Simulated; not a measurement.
# DySc3Ge, PBE: a self-consistent calculation at fixed positions

Program: an electronic-structure code (development build), plane waves with its own PAW datasets. The cell is a known structure type with other elements put in, then strained and with its atoms displaced. It was generated, and needn't be a real material.

## Input

Lengths are in Å, energies in eV and positions fractional. Keys for the starting density, mixing and convergence are left out.

```yaml
crystal:
  lattice:
    - [4.52881, -0.000539, 0.000882]
    - [-0.000539, 4.530549, 9.3e-05]
    - [0.000882, 9.3e-05, 4.52881]
  atoms:
    - { symbol: Dy, position: [0.016231, 0.004797, 0.994344] }
    - { symbol: Sc, position: [0.009038, 0.487418, 0.478421] }
    - { symbol: Sc, position: [0.487823, 0.981769, 0.491371] }
    - { symbol: Sc, position: [0.48297, 0.514453, 0.992908] }
    - { symbol: Ge, position: [0.494364, 0.478778, 0.47533] }
kpoints:
  mp_grid: { grid: [4, 4, 4], shift: [0.0, 0.0, 0.0] }
magnetization:
  spin_polarized: false
scf:
  occupations: { method: fermi_dirac }
  lower_state_search: "off"
hamiltonian:
  pseudopotentials: { kind: paw }
  xc: pbe
basis:
  ecutwfc: 420
```

## Result

- Free energy: -21299.7689 eV per cell, -4259.9538 eV per atom (its zero depends on the PAW datasets)
- Energy extrapolated to zero smearing: -21299.3673 eV per cell
- Valence electrons: 67
- k-points at the start of the run: 36
- Spin: not polarised

Electrons near each atom are the smooth valence density's integral over a sphere (radii in Å: Dy 1.40, Sc 1.40, Ge 1.40). The spheres may overlap, only waves up to 11 Å⁻¹ are summed, and the values aren't ionic charges.

| Atom | Electrons |
|---|---|
| Dy 1 | 18.06 |
| Sc 2 | 10.13 |
| Sc 3 | 10.11 |
| Sc 4 | 10.14 |
| Ge 5 | 14.33 |

Long-wave Fourier components of the smooth valence density, as its integral over the cell times exp(-iG·r), in electrons:

| h k l | d, Å | Re | Im |
|---|---|---|---|
| 0 1 0 | 4.530 | -4.19 | -0.97 |
| 0 0 1 | 4.529 | -4.07 | -2.49 |
| 1 0 0 | 4.529 | -4.30 | -4.08 |
| 1 -1 0 | 3.203 | 16.5 | 0.55 |
| 0 1 1 | 3.203 | 16.2 | 3.58 |
| 1 0 1 | 3.203 | 16.5 | 0.41 |
| 0 1 -1 | 3.203 | 16.7 | -0.98 |
| 1 1 0 | 3.203 | 16.5 | -1.33 |
| 1 0 -1 | 3.202 | 16.6 | -2.01 |
| 1 -1 1 | 2.616 | 19.0 | 0.48 |
| 1 1 1 | 2.615 | 19.4 | -1.38 |
| 1 -1 -1 | 2.615 | 19.1 | -0.15 |
| 1 1 -1 | 2.615 | 18.9 | -2.05 |
| 0 2 0 | 2.265 | 32.0 | 2.46 |

This state isn't known to be the ground state.
